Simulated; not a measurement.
# Ag2Te4Ga2, r2SCAN: a self-consistent calculation at fixed positions

Program: an electronic-structure code (development build), plane waves with its own PAW datasets. The cell is strained, with displaced atoms. It was generated, and needn't be a real material.

## Input

Lengths are in Å, energies in eV and positions fractional. Keys for the starting density, mixing and convergence are left out.

```yaml
crystal:
  lattice:
    - [-0.012921, 6.411393, 0.00743]
    - [6.399042, -0.012921, -0.054934]
    - [3.245217, 3.192182, -6.043542]
  atoms:
    - { symbol: Ag, position: [0.999249, 0.990603, 0.006673] }
    - { symbol: Ag, position: [0.766625, 0.249213, 0.494583] }
    - { symbol: Te, position: [0.384545, 0.389912, 0.740598] }
    - { symbol: Te, position: [0.612338, 0.114998, 0.243043] }
    - { symbol: Te, position: [0.872378, 0.886039, 0.738821] }
    - { symbol: Te, position: [0.124404, 0.612018, 0.248415] }
    - { symbol: Ga, position: [0.513668, 0.490931, 0.997373] }
    - { symbol: Ga, position: [0.249955, 0.739145, 0.508389] }
kpoints:
  mp_grid: { grid: [3, 3, 3], shift: [0.0, 0.5, 0.0] }
magnetization:
  spin_polarized: false
scf:
  occupations: { method: fermi_dirac, width: 0.0175 }
  lower_state_search: "off"
hamiltonian:
  pseudopotentials: { kind: paw }
  xc: r2scan
basis:
  ecutwfc: 500
```

## Result

- Free energy: -50770.0115 eV per cell, -6346.2514 eV per atom (its zero depends on the PAW datasets)
- Energy extrapolated to zero smearing: -50770.0115 eV per cell
- Valence electrons: 128
- k-points at the start of the run: 14
- Spin: not polarised

Electrons near each atom are the smooth valence density's integral over a sphere (radii in Å: Ag 1.40, Te 1.40, Ga 1.40). The spheres may overlap, only waves up to 11 Å⁻¹ are summed, and the values aren't ionic charges.

| Atom | Electrons |
|---|---|
| Ag 1 | 18.10 |
| Ag 2 | 18.18 |
| Te 3 | 14.18 |
| Te 4 | 14.20 |
| Te 5 | 14.16 |
| Te 6 | 14.15 |
| Ga 7 | 11.90 |
| Ga 8 | 11.90 |

Long-wave Fourier components of the smooth valence density, as the integral over the cell of the density times exp(-iG·r), in electrons:

| h k l | d, Å | Re | Im |
|---|---|---|---|
| 0 0 1 | 6.019 | -1.02 | -0.55 |
| 0 1 1 | 5.691 | 4.72 | 4.34 |
| 1 0 0 | 5.664 | 5.75 | 6.29 |
| 1 0 1 | 5.654 | 2.87 | -5.07 |
| 0 1 0 | 5.610 | 4.26 | -4.94 |
| 1 -1 0 | 4.538 | -0.01 | 2.29 |
| 1 1 1 | 4.520 | -0.16 | 5.46 |
| 1 -1 -1 | 3.648 | 46.7 | -47.5 |
| 1 1 2 | 3.633 | 52.4 | -44.1 |
| 1 -1 1 | 3.600 | 45.2 | 38.2 |
| 1 1 0 | 3.596 | 47.7 | 42.8 |
| 0 1 2 | 3.426 | 5.65 | -6.09 |
| 1 0 -1 | 3.405 | 2.63 | -2.31 |
| 1 0 2 | 3.398 | 5.40 | 4.16 |

This state isn't known to be the ground state.
